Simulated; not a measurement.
# PdPtF6, RPBE: a self-consistent calculation at fixed positions

Program: an electronic-structure code (development build), plane waves with its own PAW datasets. The cell is strained, with displaced atoms. It was generated, and needn't be a real material.

## Input

Lengths are in Å, energies in eV and positions fractional. Keys for the starting density, mixing and convergence are left out.

```yaml
crystal:
  lattice:
    - [5.087742, -0.009377, 0.011483]
    - [-2.551991, 4.398518, -0.009745]
    - [0.01629, -2.933595, 4.851873]
  atoms:
    - { symbol: Pd, position: [0.992548, 0.996239, 0.968645] }
    - { symbol: Pt, position: [0.506128, 0.962187, 0.516671] }
    - { symbol: F, position: [0.271222, 0.203437, 0.788436] }
    - { symbol: F, position: [0.589606, 0.887578, 0.757991] }
    - { symbol: F, position: [0.868171, 0.459435, 0.775712] }
    - { symbol: F, position: [0.726159, 0.842318, 0.25358] }
    - { symbol: F, position: [0.412594, 0.170864, 0.209862] }
    - { symbol: F, position: [0.097734, 0.57307, 0.29594] }
kpoints:
  mp_grid: { grid: [4, 5, 4], shift: [0.5, 0.5, 0.0] }
magnetization:
  spin_polarized: false
scf:
  occupations: { method: fermi_dirac }
  lower_state_search: "off"
hamiltonian:
  pseudopotentials: { kind: paw }
  xc: rpbe
basis:
  ecutwfc: 420
```

## Result

- Free energy: -24370.0746 eV per cell, -3046.2593 eV per atom (its zero depends on the PAW datasets)
- Energy extrapolated to zero smearing: -24369.9888 eV per cell
- Valence electrons: 78
- k-points at the start of the run: 40
- Spin: not polarised

Electrons near each atom are the smooth valence density's integral over a sphere (radii in Å: Pd 1.40, Pt 1.40, F 0.96). The spheres may overlap, only waves up to 11 Å⁻¹ are summed, and the values aren't ionic charges.

| Atom | Electrons |
|---|---|
| Pd 1 | 17.23 |
| Pt 2 | 17.87 |
| F 3 | 6.68 |
| F 4 | 6.94 |
| F 5 | 6.71 |
| F 6 | 6.70 |
| F 7 | 6.62 |
| F 8 | 6.73 |

Long-wave Fourier components of the smooth valence density, as the integral over the cell of the density times exp(-iG·r), in electrons:

| h k l | d, Å | Re | Im |
|---|---|---|---|
| 0 0 1 | 4.849 | 2.84 | 4.46 |
| 1 -1 0 | 4.215 | -1.43 | 2.73 |
| 1 0 0 | 4.212 | -2.31 | 2.17 |
| 0 1 -1 | 4.208 | -2.67 | -10.1 |
| 1 -1 1 | 3.779 | 25.6 | -5.01 |
| 0 1 0 | 3.758 | 26.5 | 2.19 |
| 1 0 -1 | 3.757 | 25.3 | -1.05 |
| 1 0 1 | 2.806 | 16.4 | 0.24 |
| 0 1 -2 | 2.804 | 19.0 | 4.56 |
| 1 -1 -1 | 2.799 | 23.1 | -5.42 |
| 2 -1 0 | 2.544 | 3.80 | -5.23 |
| 1 -2 1 | 2.543 | 6.89 | -6.63 |
| 1 1 -1 | 2.534 | 2.15 | 0.84 |
| 1 -1 2 | 2.434 | 1.05 | 6.11 |

This state isn't known to be the ground state.
